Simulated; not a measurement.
# N4H8MnCl2, a composed functional: a self-consistent calculation at fixed positions

Program: an electronic-structure code (development build), plane waves with its own PAW datasets. The cell is strained, with displaced atoms. It was generated, and needn't be a real material.

## Input

Lengths are in Å, energies in eV and positions fractional. Keys for the starting density, mixing and convergence are left out.

```yaml
crystal:
  lattice:
    - [4.431026, 3.984877, -0.011872]
    - [4.526276, -4.092852, -0.105924]
    - [1.184588, -0.062173, -4.149592]
  atoms:
    - { symbol: "N", position: [0.248306, 0.85474, 0.614348] }
    - { symbol: "N", position: [0.141162, 0.753266, 0.39866] }
    - { symbol: "N", position: [0.750512, 0.150481, 0.389727] }
    - { symbol: "N", position: [0.845836, 0.250778, 0.610953] }
    - { symbol: H, position: [0.332791, 0.979445, 0.481553] }
    - { symbol: H, position: [0.012837, 0.664271, 0.521607] }
    - { symbol: H, position: [0.672968, 0.004964, 0.514557] }
    - { symbol: H, position: [0.985077, 0.33174, 0.461887] }
    - { symbol: Mn, position: [0.996426, 0.983165, 0.994134] }
    - { symbol: Cl, position: [0.276003, 0.28132, 0.989203] }
    - { symbol: Cl, position: [0.697153, 0.708035, 0.003565] }
    - { symbol: H, position: [0.366785, 0.7239, 0.706438] }
    - { symbol: H, position: [0.2699, 0.624142, 0.301908] }
    - { symbol: H, position: [0.635867, 0.269471, 0.309787] }
    - { symbol: H, position: [0.717895, 0.373063, 0.709402] }
kpoints:
  mp_grid: { grid: [3, 3, 4], shift: [0.5, 0.5, 0.0] }
magnetization:
  spin_polarized: false
scf:
  occupations: { method: fermi_dirac }
  lower_state_search: "off"
hamiltonian:
  pseudopotentials: { kind: paw }
  xc:
    exchange: { pbe: { weight: 1.0, kappa: 0.981, mu: 0.2087 } }
    correlation: { pbe: { weight: 1.0, beta: 0.0737 } }
basis:
  ecutwfc: 420
```

## Result

- Free energy: -7713.8556 eV per cell, -514.2570 eV per atom (its zero depends on the PAW datasets)
- Energy extrapolated to zero smearing: -7713.7245 eV per cell
- Valence electrons: 57
- k-points at the start of the run: 19
- Spin: not polarised

Electrons near each atom are the smooth valence density's integral over a sphere (radii in Å: N 1.02, H 0.66, Mn 1.40, Cl 1.28). The spheres may overlap, only waves up to 11 Å⁻¹ are summed, and the values aren't ionic charges.

| Atom | Electrons |
|---|---|
| N 1 | 5.41 |
| N 2 | 5.35 |
| N 3 | 5.45 |
| N 4 | 5.34 |
| H 5 | 1.07 |
| H 6 | 1.04 |
| H 7 | 0.94 |
| H 8 | 0.93 |
| Mn 9 | 14.16 |
| Cl 10 | 6.20 |
| Cl 11 | 6.20 |
| H 12 | 0.87 |
| H 13 | 0.78 |
| H 14 | 1.01 |
| H 15 | 0.81 |

Long-wave Fourier components of the smooth valence density, as its integral over the cell times exp(-iG·r), in electrons:

| h k l | d, Å | Re | Im |
|---|---|---|---|
| 0 1 0 | 5.929 | 15.6 | 1.26 |
| 1 0 0 | 5.832 | 15.5 | 0.30 |
| 1 1 0 | 4.290 | 17.6 | 0.65 |
| 0 0 1 | 4.133 | 6.05 | 0.88 |
| 1 -1 0 | 4.037 | 5.64 | -0.91 |
| 0 1 1 | 3.795 | 6.25 | 1.54 |
| 1 0 1 | 3.698 | 6.63 | 0.21 |
| 1 1 1 | 3.524 | 1.30 | 0.80 |
| 1 0 -1 | 3.120 | 4.16 | -0.26 |
| 0 1 -1 | 3.093 | 4.87 | 0.62 |
| 0 2 0 | 2.964 | -5.24 | 2.01 |
| 1 -1 -1 | 2.922 | 26.2 | -0.56 |
| 2 0 0 | 2.916 | -4.75 | -0.80 |
| 1 -1 1 | 2.855 | 26.1 | 0.15 |

This state isn't known to be the ground state.
